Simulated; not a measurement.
# Cr6Ir2, r2SCAN: a self-consistent calculation at fixed positions

Program: an electronic-structure code (development build), plane waves with its own PAW datasets. The cell is a crystal's, with a point defect. It was generated, and needn't be a real material.

## Input

Lengths are in Å, energies in eV and positions fractional. Keys for the starting density, mixing and convergence are left out.

```yaml
crystal:
  lattice:
    - [4.346006, 0.132482, -0.163442]
    - [0.132482, 4.762365, -0.049626]
    - [-0.163442, -0.049626, 4.893805]
  atoms:
    - { symbol: Cr, position: [0.980749, 0.979901, 0.98029] }
    - { symbol: Ir, position: [0.518067, 0.507022, 0.503773] }
    - { symbol: Cr, position: [0.257371, 0.998117, 0.525192] }
    - { symbol: Cr, position: [0.499497, 0.730179, 0.002145] }
    - { symbol: Cr, position: [0.750181, 0.993834, 0.495122] }
    - { symbol: Cr, position: [0.500093, 0.238305, 0.991192] }
    - { symbol: Cr, position: [0.998698, 0.473702, 0.761666] }
    - { symbol: Ir, position: [0.011039, 0.504532, 0.246748] }
kpoints:
  mp_grid: { grid: [4, 4, 4], shift: [0.0, 0.5, 0.0] }
magnetization:
  spin_polarized: false
scf:
  occupations: { method: fermi_dirac, width: 0.0145 }
  lower_state_search: "off"
hamiltonian:
  pseudopotentials: { kind: paw }
  xc: r2scan
basis:
  ecutwfc: 500
```

## Result

- Free energy: -44190.8464 eV per cell, -5523.8558 eV per atom (its zero depends on the PAW datasets)
- Energy extrapolated to zero smearing: -44190.8434 eV per cell
- Valence electrons: 118
- k-points at the start of the run: 32
- Spin: not polarised

Electrons near each atom are the smooth valence density's integral over a sphere (radii in Å: Cr 1.40, Ir 1.40). The spheres may overlap, only waves up to 11 Å⁻¹ are summed, and the values aren't ionic charges.

| Atom | Electrons |
|---|---|
| Cr 1 | 13.86 |
| Ir 2 | 16.48 |
| Cr 3 | 13.96 |
| Cr 4 | 13.87 |
| Cr 5 | 14.00 |
| Cr 6 | 13.81 |
| Cr 7 | 14.02 |
| Ir 8 | 16.38 |

Long-wave Fourier components of the smooth valence density, as its integral over the cell times exp(-iG·r), in electrons:

| h k l | d, Å | Re | Im |
|---|---|---|---|
| 0 0 1 | 4.884 | -0.62 | 1.94 |
| 0 1 0 | 4.756 | -4.11 | 1.07 |
| 1 0 0 | 4.333 | -0.54 | 2.02 |
| 0 1 -1 | 3.437 | -3.08 | -3.41 |
| 0 1 1 | 3.378 | 1.91 | 3.57 |
| 1 0 -1 | 3.360 | 1.27 | 0.25 |
| 1 1 0 | 3.298 | -0.43 | 0.12 |
| 1 0 1 | 3.134 | 2.73 | -0.43 |
| 1 -1 0 | 3.115 | 0.37 | 1.12 |
| 1 1 -1 | 2.820 | -3.58 | 1.82 |
| 1 -1 -1 | 2.674 | -1.69 | -0.89 |
| 1 1 1 | 2.654 | 3.08 | 4.72 |
| 1 -1 1 | 2.581 | 0.89 | 1.79 |
| 0 0 2 | 2.442 | 31.5 | 1.09 |

This state isn't known to be the ground state.
